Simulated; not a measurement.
# YB2Ru3, PBE with spin-orbit coupling: a self-consistent calculation at fixed positions

Program: an electronic-structure code (development build), plane waves with its own PAW datasets. The cell is a known structure type with other elements put in, at an estimated volume. It was generated, and needn't be a real material.

## Input

Lengths are in Å, energies in eV and positions fractional. Keys for the starting density, mixing and convergence are left out.

```yaml
crystal:
  lattice:
    - [5.543208, 0.0, 0.0]
    - [-2.771604, 4.800561, 0.0]
    - [0.0, 0.0, 3.05164]
  atoms:
    - { symbol: "Y", position: [0.0, 0.0, 0.0] }
    - { symbol: B, position: [0.3333, 0.6667, 0.0] }
    - { symbol: B, position: [0.6666, 0.3333, 0.0] }
    - { symbol: Ru, position: [0.5, 0.0, 0.5], spin: 2, spin_axis: [1.0, 0.0, 0.0] }
    - { symbol: Ru, position: [0.5, 0.5, 0.5], spin: 2, spin_axis: [1.0, 0.0, 0.0] }
    - { symbol: Ru, position: [0.0, 0.5, 0.5], spin: 2, spin_axis: [1.0, 0.0, 0.0] }
kpoints:
  mp_grid: { grid: [4, 4, 6], shift: [0.0, 0.0, 0.5] }
magnetization:
  noncollinear: true
  spin_orbit: true
scf:
  occupations: { method: cold, width: 0.017 }
hamiltonian:
  pseudopotentials: { kind: paw_fr }
  xc: pbe
basis:
  ecutwfc: 420
```

## Result

- Free energy: -21804.6960 eV per cell, -3634.1160 eV per atom (its zero depends on the PAW datasets)
- Energy extrapolated to zero smearing: -21804.6960 eV per cell
- Valence electrons: 65
- k-points at the start of the run: 30
- Spin: spinor wavefunctions
- Total spin moment of the cell: about (0.2, 0.0, 0.0) μB

Electrons near each atom are the smooth valence density's integral over a sphere (radii in Å: Y 1.40, B 1.15, Ru 1.40). The spheres may overlap, only waves up to 11 Å⁻¹ are summed, and the values aren't ionic charges. The spin moments are the program's own, under a smooth weight round each atom that overlaps its neighbours', so an atom can show some of a neighbour's spin and they needn't add up to the total.

| Atom | Electrons | Spin moment (x, y, z), μB |
|---|---|---|
| Y 1 | 8.94 | -0.01, 0.00, 0.00 |
| B 2 | 3.09 | 0.01, 0.00, 0.00 |
| B 3 | 3.09 | 0.01, 0.00, 0.00 |
| Ru 4 | 15.43 | 0.06, 0.00, 0.00 |
| Ru 5 | 15.43 | 0.06, 0.00, 0.00 |
| Ru 6 | 15.43 | 0.06, 0.00, 0.00 |

Long-wave Fourier components of the smooth valence density, as its integral over the cell times exp(-iG·r), in electrons:

| h k l | d, Å | Re | Im |
|---|---|---|---|
| 0 1 0 | 4.801 | -7.28 | 0.00 |
| 1 0 0 | 4.801 | -7.28 | 0.00 |
| 1 -1 0 | 4.801 | -7.28 | 0.00 |
| 0 0 1 | 3.052 | -21.2 | 0.00 |
| 1 1 0 | 2.772 | -1.96 | 0.00 |
| 1 -2 0 | 2.772 | -1.96 | 0.00 |
| 2 -1 0 | 2.772 | -1.96 | 0.00 |
| 0 1 1 | 2.575 | 11.5 | 0.00 |
| 0 1 -1 | 2.575 | 11.5 | 0.00 |
| 1 0 1 | 2.575 | 11.5 | 0.00 |
| 1 0 -1 | 2.575 | 11.5 | 0.00 |
| 1 -1 1 | 2.575 | 11.5 | 0.00 |
| 1 -1 -1 | 2.575 | 11.5 | 0.00 |
| 0 2 0 | 2.400 | 25.5 | 0.00 |

This state isn't known to be the ground state.
